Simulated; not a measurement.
# NiV2Se4, LDA with spin-orbit coupling: a self-consistent calculation at fixed positions

Program: an electronic-structure code (development build), plane waves with its own PAW datasets. The cell is strained, with displaced atoms. It was generated, and needn't be a real material.

## Input

Lengths are in Å, energies in eV and positions fractional. Keys for the starting density, mixing and convergence are left out.

```yaml
crystal:
  lattice:
    - [-0.006362, 3.497871, -0.063317]
    - [3.146772, -1.75462, 0.038574]
    - [0.283485, 0.212144, -11.581866]
  atoms:
    - { symbol: Ni, position: [0.890697, 0.976212, 0.002973], spin: 2, spin_axis: [0.02447, 0.01831, -0.99953] }
    - { symbol: V, position: [0.907023, 0.996549, 0.743246], spin: 2, spin_axis: [0.02447, 0.01831, -0.99953] }
    - { symbol: V, position: [0.012356, 0.067913, 0.242257], spin: 2, spin_axis: [0.02447, 0.01831, -0.99953] }
    - { symbol: Se, position: [0.304311, 0.705003, 0.623868] }
    - { symbol: Se, position: [0.694149, 0.364345, 0.381075] }
    - { symbol: Se, position: [0.325371, 0.752698, 0.101349] }
    - { symbol: Se, position: [0.650917, 0.293078, 0.928153] }
kpoints:
  mp_grid: { grid: [6, 6, 2], shift: [0.0, 0.0, 0.5] }
magnetization:
  noncollinear: true
  spin_orbit: true
scf:
  occupations: { method: cold, width: 0.1353 }
hamiltonian:
  pseudopotentials: { kind: paw_fr }
  xc: lda
basis:
  ecutwfc: 420
```

## Result

- Free energy: -33028.9645 eV per cell, -4718.4235 eV per atom (its zero depends on the PAW datasets)
- Energy extrapolated to zero smearing: -33028.9651 eV per cell
- Valence electrons: 108
- k-points at the start of the run: 72
- Spin: spinor wavefunctions
- Total spin moment of the cell: about (0.1, 0.1, -2.5) μB

Electrons near each atom are the smooth valence density's integral over a sphere (radii in Å: Ni 1.38, V 1.40, Se 1.40). The spheres may overlap, only waves up to 11 Å⁻¹ are summed, and the values aren't ionic charges. The spin moments are the program's own, under a smooth weight round each atom that overlaps its neighbours', so an atom can show some of a neighbour's spin and they needn't add up to the total.

| Atom | Electrons | Spin moment (x, y, z), μB |
|---|---|---|
| Ni 1 | 19.03 | -0.01, 0.00, 0.07 |
| V 2 | 12.06 | 0.04, 0.02, -1.40 |
| V 3 | 12.10 | 0.02, 0.04, -0.94 |
| Se 4 | 15.08 | 0.00, 0.00, 0.02 |
| Se 5 | 14.93 | 0.00, 0.00, 0.05 |
| Se 6 | 15.65 | 0.00, 0.00, 0.02 |
| Se 7 | 15.75 | 0.00, 0.00, 0.03 |

Long-wave Fourier components of the smooth valence density, as its integral over the cell times exp(-iG·r), in electrons:

| h k l | d, Å | Re | Im |
|---|---|---|---|
| 0 0 1 | 11.577 | 21.6 | -2.44 |
| 0 0 2 | 5.788 | 8.31 | -5.12 |
| 0 0 3 | 3.859 | 29.8 | -1.20 |
| 0 1 0 | 3.143 | 16.9 | 1.42 |
| 1 -1 0 | 3.061 | -4.16 | 7.56 |
| 0 1 1 | 3.050 | 13.0 | 1.58 |
| 1 0 0 | 3.050 | 7.14 | 11.8 |
| 0 1 -1 | 3.016 | 24.0 | -2.15 |
| 1 0 1 | 2.980 | 5.72 | 7.01 |
| 1 -1 1 | 2.975 | 2.03 | 4.82 |
| 1 -1 -1 | 2.944 | 13.6 | 6.44 |
| 1 0 -1 | 2.918 | 6.71 | 9.67 |
| 0 0 4 | 2.894 | -3.17 | 7.70 |
| 0 1 2 | 2.788 | 31.0 | -6.69 |

This state isn't known to be the ground state.
